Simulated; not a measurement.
# Al2Se4Hg, PBE: a self-consistent calculation at fixed positions

Program: an electronic-structure code (development build), plane waves with its own PAW datasets. The cell is a slab in vacuum. It was generated, and needn't be a real material.

## Input

Lengths are in Å, energies in eV and positions fractional. Keys for the starting density, mixing and convergence are left out.

```yaml
crystal:
  lattice:
    - [6.929179, 0.0, 0.0]
    - [2.283499, 5.136552, 0.0]
    - [0.0, 0.0, 16.365536]
  atoms:
    - { symbol: Al, position: [0.702646, 0.636821, 0.154563] }
    - { symbol: Se, position: [0.980767, 0.268182, 0.19082] }
    - { symbol: Se, position: [0.394685, 0.55615, 0.116315] }
    - { symbol: Se, position: [0.807667, 0.833758, 0.04203] }
    - { symbol: Se, position: [0.592858, 0.960237, 0.273093] }
    - { symbol: Hg, position: [0.097155, 0.947556, 0.081827] }
    - { symbol: Al, position: [0.290225, 0.357785, 0.230918] }
kpoints:
  mp_grid: { grid: [3, 4, 1], shift: [0.5, 0.5, 0.0] }
magnetization:
  spin_polarized: false
scf:
  occupations: { method: fermi_dirac }
  lower_state_search: "off"
hamiltonian:
  pseudopotentials: { kind: paw }
  xc: pbe
basis:
  ecutwfc: 420
```

## Result

- Free energy: -36766.0088 eV per cell, -5252.2870 eV per atom (its zero depends on the PAW datasets)
- Energy extrapolated to zero smearing: -36765.9934 eV per cell
- Valence electrons: 90
- k-points at the start of the run: 6
- Spin: not polarised

Electrons near each atom are the smooth valence density's integral over a sphere (radii in Å: Al 1.40, Se 1.40, Hg 1.40). The spheres may overlap, only waves up to 11 Å⁻¹ are summed, and the values aren't ionic charges.

| Atom | Electrons |
|---|---|
| Al 1 | 2.27 |
| Se 2 | 15.22 |
| Se 3 | 15.18 |
| Se 4 | 15.08 |
| Se 5 | 14.94 |
| Hg 6 | 18.79 |
| Al 7 | 1.91 |

Long-wave Fourier components of the smooth valence density, as its integral over the cell times exp(-iG·r), in electrons:

| h k l | d, Å | Re | Im |
|---|---|---|---|
| 0 0 1 | 16.366 | 49.4 | -59.6 |
| 0 0 2 | 8.183 | -4.33 | -47.1 |
| 1 0 0 | 6.332 | 9.30 | 4.59 |
| 1 0 1 | 5.905 | 17.5 | -3.14 |
| 1 0 -1 | 5.905 | 13.5 | -0.73 |
| 0 0 3 | 5.455 | -6.81 | -18.3 |
| 1 1 0 | 5.139 | 5.50 | 1.01 |
| 0 1 0 | 5.137 | 19.9 | 11.8 |
| 1 0 2 | 5.008 | 1.49 | -17.6 |
| 1 0 -2 | 5.008 | 21.7 | 13.1 |
| 1 1 1 | 4.903 | 11.3 | 3.51 |
| 1 1 -1 | 4.903 | 21.2 | 3.34 |
| 0 1 1 | 4.901 | 6.72 | 3.52 |
| 0 1 -1 | 4.901 | 8.01 | 25.7 |

This state isn't known to be the ground state.
